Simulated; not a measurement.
# Os2As4, a composed functional: a self-consistent calculation at fixed positions

Program: an electronic-structure code (development build), plane waves with its own PAW datasets. The cell is a known structure type with other elements put in, then strained and with its atoms displaced. It was generated, and needn't be a real material.

## Input

Lengths are in Å, energies in eV and positions fractional. Keys for the starting density, mixing and convergence are left out.

```yaml
crystal:
  lattice:
    - [5.333335, 0.194099, 0.010347]
    - [0.224235, 5.975972, 0.09197]
    - [0.00591, 0.045472, 3.145207]
  atoms:
    - { symbol: Os, position: [0.008151, 0.002327, 0.99697] }
    - { symbol: Os, position: [0.494189, 0.501633, 0.514859] }
    - { symbol: As, position: [0.162644, 0.366783, 0.987847] }
    - { symbol: As, position: [0.837748, 0.625855, 0.999985] }
    - { symbol: As, position: [0.669704, 0.122743, 0.487384] }
    - { symbol: As, position: [0.330429, 0.878637, 0.500604] }
kpoints:
  mp_grid: { grid: [4, 3, 6], shift: [0.5, 0.5, 0.5] }
magnetization:
  spin_polarized: false
scf:
  occupations: { method: fermi_dirac }
  lower_state_search: "off"
hamiltonian:
  pseudopotentials: { kind: paw }
  xc: { exchange: { b88: 0.28, rpw86: 0.72 }, correlation: pbe }
basis:
  ecutwfc: 420
```

## Result

- Free energy: -42429.0645 eV per cell, -7071.5108 eV per atom (its zero depends on the PAW datasets)
- Energy extrapolated to zero smearing: -42429.0587 eV per cell
- Valence electrons: 92
- k-points at the start of the run: 36
- Spin: not polarised

Electrons near each atom are the smooth valence density's integral over a sphere (radii in Å: Os 1.40, As 1.40). The spheres may overlap, only waves up to 11 Å⁻¹ are summed, and the values aren't ionic charges.

| Atom | Electrons |
|---|---|
| Os 1 | 15.24 |
| Os 2 | 15.09 |
| As 3 | 14.55 |
| As 4 | 14.43 |
| As 5 | 14.52 |
| As 6 | 14.64 |

Long-wave Fourier components of the smooth valence density, as the integral over the cell of the density times exp(-iG·r), in electrons:

| h k l | d, Å | Re | Im |
|---|---|---|---|
| 0 1 0 | 5.962 | 0.90 | -0.56 |
| 1 0 0 | 5.322 | 0.99 | -1.18 |
| 1 1 0 | 4.124 | 6.36 | -1.01 |
| 1 -1 0 | 3.833 | 6.31 | -0.12 |
| 0 0 1 | 3.144 | 0.04 | 1.10 |
| 0 2 0 | 2.981 | 17.5 | -0.51 |
| 0 1 1 | 2.816 | -10.0 | -2.12 |
| 0 1 -1 | 2.748 | -10.0 | 1.17 |
| 1 0 1 | 2.710 | 36.6 | 0.00 |
| 1 0 -1 | 2.704 | 33.8 | -0.19 |
| 1 2 0 | 2.687 | 31.1 | -0.25 |
| 2 0 0 | 2.661 | -2.48 | -0.21 |
| 1 1 1 | 2.528 | -21.3 | -1.04 |
| 1 -2 0 | 2.523 | -31.2 | 0.04 |

This state isn't known to be the ground state.
